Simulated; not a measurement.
# Ga2Cs2S4Se, r2SCAN: a self-consistent calculation at fixed positions

Program: an electronic-structure code (development build), plane waves with its own PAW datasets. The cell is a crystal's, with a point defect. It was generated, and needn't be a real material.

## Input

Lengths are in Å, energies in eV and positions fractional. Keys for the starting density, mixing and convergence are left out.

```yaml
crystal:
  lattice:
    - [3.820054, 6.075855, 0.30048]
    - [3.868659, -6.105408, -0.420467]
    - [2.476055, -0.329943, -5.401936]
  atoms:
    - { symbol: Ga, position: [0.002343, 0.001144, 0.756288] }
    - { symbol: Ga, position: [0.000653, 0.002551, 0.242301] }
    - { symbol: Cs, position: [0.351173, 0.641637, 0.757211] }
    - { symbol: Cs, position: [0.65069, 0.357016, 0.250733] }
    - { symbol: S, position: [0.275974, 0.082846, 0.909661] }
    - { symbol: S, position: [0.926903, 0.730263, 0.589378] }
    - { symbol: S, position: [0.722149, 0.928061, 0.101067] }
    - { symbol: S, position: [0.081487, 0.282686, 0.401193] }
    - { symbol: Se, position: [0.219128, 0.817924, 0.245402] }
kpoints:
  mp_grid: { grid: [3, 3, 4], shift: [0.5, 0.5, 0.0] }
magnetization:
  spin_polarized: false
scf:
  occupations: { method: gaussian, width: 0.0175 }
  lower_state_search: "off"
hamiltonian:
  pseudopotentials: { kind: paw }
  xc: r2scan
basis:
  ecutwfc: 500
```

## Result

- Free energy: -28059.2484 eV per cell, -3117.6943 eV per atom (its zero depends on the PAW datasets)
- Energy extrapolated to zero smearing: -28059.2484 eV per cell
- Valence electrons: 84
- k-points at the start of the run: 19
- Spin: not polarised

Electrons near each atom are the smooth valence density's integral over a sphere (radii in Å: Ga 1.40, Cs 1.40, S 1.32, Se 1.40). The spheres may overlap, only waves up to 11 Å⁻¹ are summed, and the values aren't ionic charges.

| Atom | Electrons |
|---|---|
| Ga 1 | 12.41 |
| Ga 2 | 12.64 |
| Cs 3 | 6.70 |
| Cs 4 | 6.69 |
| S 5 | 5.66 |
| S 6 | 5.55 |
| S 7 | 5.39 |
| S 8 | 5.40 |
| Se 9 | 15.40 |

Long-wave Fourier components of the smooth valence density, as its integral over the cell times exp(-iG·r), in electrons:

| h k l | d, Å | Re | Im |
|---|---|---|---|
| 1 0 0 | 6.134 | 25.4 | -14.4 |
| 1 -1 0 | 6.058 | 14.3 | -8.02 |
| 0 1 0 | 5.909 | 27.9 | 12.6 |
| 0 0 1 | 5.334 | 1.52 | -14.6 |
| 0 1 1 | 5.216 | 9.58 | -5.72 |
| 1 0 1 | 4.878 | -8.53 | -3.27 |
| 1 -1 -1 | 4.262 | 8.69 | -10.7 |
| 1 -1 1 | 3.787 | -7.07 | 10.5 |
| 1 1 1 | 3.737 | -1.75 | -11.8 |
| 2 -1 0 | 3.558 | 16.5 | 7.67 |
| 1 0 -1 | 3.505 | -1.57 | 1.89 |
| 1 1 0 | 3.467 | 30.8 | -2.73 |
| 1 -2 0 | 3.426 | 14.1 | 6.02 |
| 1 -2 -1 | 3.410 | -2.43 | -9.63 |

This state isn't known to be the ground state.
